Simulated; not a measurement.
# Ba2O6NaOs, a composed functional: a self-consistent calculation at fixed positions

Program: an electronic-structure code (development build), plane waves with its own PAW datasets. The cell is a slab in vacuum. It was generated, and needn't be a real material.

## Input

Lengths are in Å, energies in eV and positions fractional. Keys for the starting density, mixing and convergence are left out.

```yaml
crystal:
  lattice:
    - [5.810319, 0.0, 0.0]
    - [2.872981, 4.727529, 0.0]
    - [0.0, 0.0, 13.436253]
  atoms:
    - { symbol: Ba, position: [0.373462, 0.354269, 0.129155] }
    - { symbol: Ba, position: [0.007822, 0.051686, 0.289936] }
    - { symbol: O, position: [0.912948, 0.346963, 0.121772] }
    - { symbol: O, position: [0.364478, 0.870424, 0.132733] }
    - { symbol: O, position: [0.472137, 0.095223, 0.310959] }
    - { symbol: O, position: [0.052933, 0.523529, 0.311215] }
    - { symbol: O, position: [0.5133, 0.485422, 0.298477] }
    - { symbol: O, position: [0.854676, 0.918015, 0.10611] }
    - { symbol: Na, position: [0.701454, 0.66801, 0.206887] }
    - { symbol: Os, position: [0.056219, 0.023378, 0.046953] }
kpoints:
  mp_grid: { grid: [4, 4, 1], shift: [0.5, 0.5, 0.0] }
magnetization:
  spin_polarized: false
scf:
  occupations: { method: fermi_dirac }
  lower_state_search: "off"
hamiltonian:
  pseudopotentials: { kind: paw }
  xc: { exchange: { rpbe: 0.19, pbe: 0.81 }, correlation: pbe }
basis:
  ecutwfc: 420
```

## Result

- Free energy: -28175.2766 eV per cell, -2817.5277 eV per atom (its zero depends on the PAW datasets)
- Energy extrapolated to zero smearing: -28175.0498 eV per cell
- Valence electrons: 81
- k-points at the start of the run: 8
- Spin: not polarised

Electrons near each atom are the smooth valence density's integral over a sphere (radii in Å: Ba 1.40, O 0.95, Na 1.40, Os 1.40). The spheres may overlap, only waves up to 11 Å⁻¹ are summed, and the values aren't ionic charges.

| Atom | Electrons |
|---|---|
| Ba 1 | 7.44 |
| Ba 2 | 7.40 |
| O 3 | 5.72 |
| O 4 | 5.66 |
| O 5 | 5.29 |
| O 6 | 5.34 |
| O 7 | 5.38 |
| O 8 | 5.76 |
| Na 9 | 9.11 |
| Os 10 | 15.60 |

Long-wave Fourier components of the smooth valence density, as the integral over the cell of the density times exp(-iG·r), in electrons:

| h k l | d, Å | Re | Im |
|---|---|---|---|
| 0 0 1 | 13.436 | 27.7 | -57.7 |
| 0 0 2 | 6.718 | -14.8 | -21.7 |
| 1 0 0 | 4.965 | 10.1 | -0.98 |
| 1 1 0 | 4.935 | 7.24 | -8.54 |
| 0 1 0 | 4.728 | 9.31 | -2.43 |
| 1 0 1 | 4.657 | 13.1 | -2.49 |
| 1 0 -1 | 4.657 | 9.35 | -0.31 |
| 1 1 1 | 4.633 | 4.72 | -7.34 |
| 1 1 -1 | 4.633 | 14.5 | -8.04 |
| 0 0 3 | 4.479 | 5.32 | -7.99 |
| 0 1 1 | 4.460 | 12.1 | -0.14 |
| 0 1 -1 | 4.460 | 12.8 | -0.09 |
| 1 0 2 | 3.993 | 13.9 | -11.4 |
| 1 0 -2 | 3.993 | 9.62 | -0.21 |

This state isn't known to be the ground state.
